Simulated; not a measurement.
# PGe, RPBE: a self-consistent calculation at fixed positions

Program: an electronic-structure code (development build), plane waves with its own PAW datasets. The cell is a known structure type with other elements put in, at an estimated volume, with no exact symmetry. It was generated, and needn't be a real material.

## Input

Lengths are in Å, energies in eV and positions fractional. Keys for the starting density, mixing and convergence are left out.

```yaml
crystal:
  lattice:
    - [0.01101525, 2.62243605, 2.59025949]
    - [2.58376108, 0.02179336, 2.57948139]
    - [2.59860986, 2.62650673, 0.00694357]
  atoms:
    - { symbol: P, position: [0.24931, 0.251849, 0.241409] }
    - { symbol: Ge, position: [0.987771, 0.032623, 0.970295] }
kpoints:
  mp_grid: { grid: [6, 6, 6], shift: [0.0, 0.0, 0.5] }
magnetization:
  spin_polarized: false
scf:
  occupations: { method: fermi_dirac }
  lower_state_search: "off"
hamiltonian:
  pseudopotentials: { kind: paw }
  xc: rpbe
basis:
  ecutwfc: 420
```

## Result

- Free energy: -5058.3256 eV per cell, -2529.1628 eV per atom (its zero depends on the PAW datasets)
- Energy extrapolated to zero smearing: -5058.3025 eV per cell
- Valence electrons: 19
- k-points at the start of the run: 108
- Spin: not polarised

Electrons near each atom are the smooth valence density's integral over a sphere (radii in Å: P 1.39, Ge 1.40). The spheres may overlap, only waves up to 11 Å⁻¹ are summed, and the values aren't ionic charges.

| Atom | Electrons |
|---|---|
| P 1 | 5.08 |
| Ge 2 | 13.51 |

Long-wave Fourier components of the smooth valence density, as its integral over the cell times exp(-iG·r), in electrons:

| h k l | d, Å | Re | Im |
|---|---|---|---|
| 1 1 1 | 3.010 | 9.56 | 2.36 |
| 0 0 1 | 2.999 | 9.57 | 0.00 |
| 1 0 0 | 2.993 | 9.61 | -1.05 |
| 0 1 0 | 2.977 | 9.39 | -3.71 |
| 1 0 1 | 2.613 | 7.33 | 2.25 |
| 0 1 1 | 2.586 | 7.62 | -0.21 |
| 1 1 0 | 2.581 | 7.54 | -1.12 |
| 1 1 2 | 1.847 | 6.76 | 1.67 |
| 2 1 1 | 1.843 | 6.88 | 0.93 |
| 0 1 -1 | 1.830 | 6.36 | -2.59 |
| 1 -1 0 | 1.829 | 6.62 | 1.89 |
| 1 0 -1 | 1.828 | 6.81 | -0.74 |
| 1 2 1 | 1.825 | 6.80 | -0.98 |
| 2 1 2 | 1.580 | 5.52 | 2.06 |

This state isn't known to be the ground state.
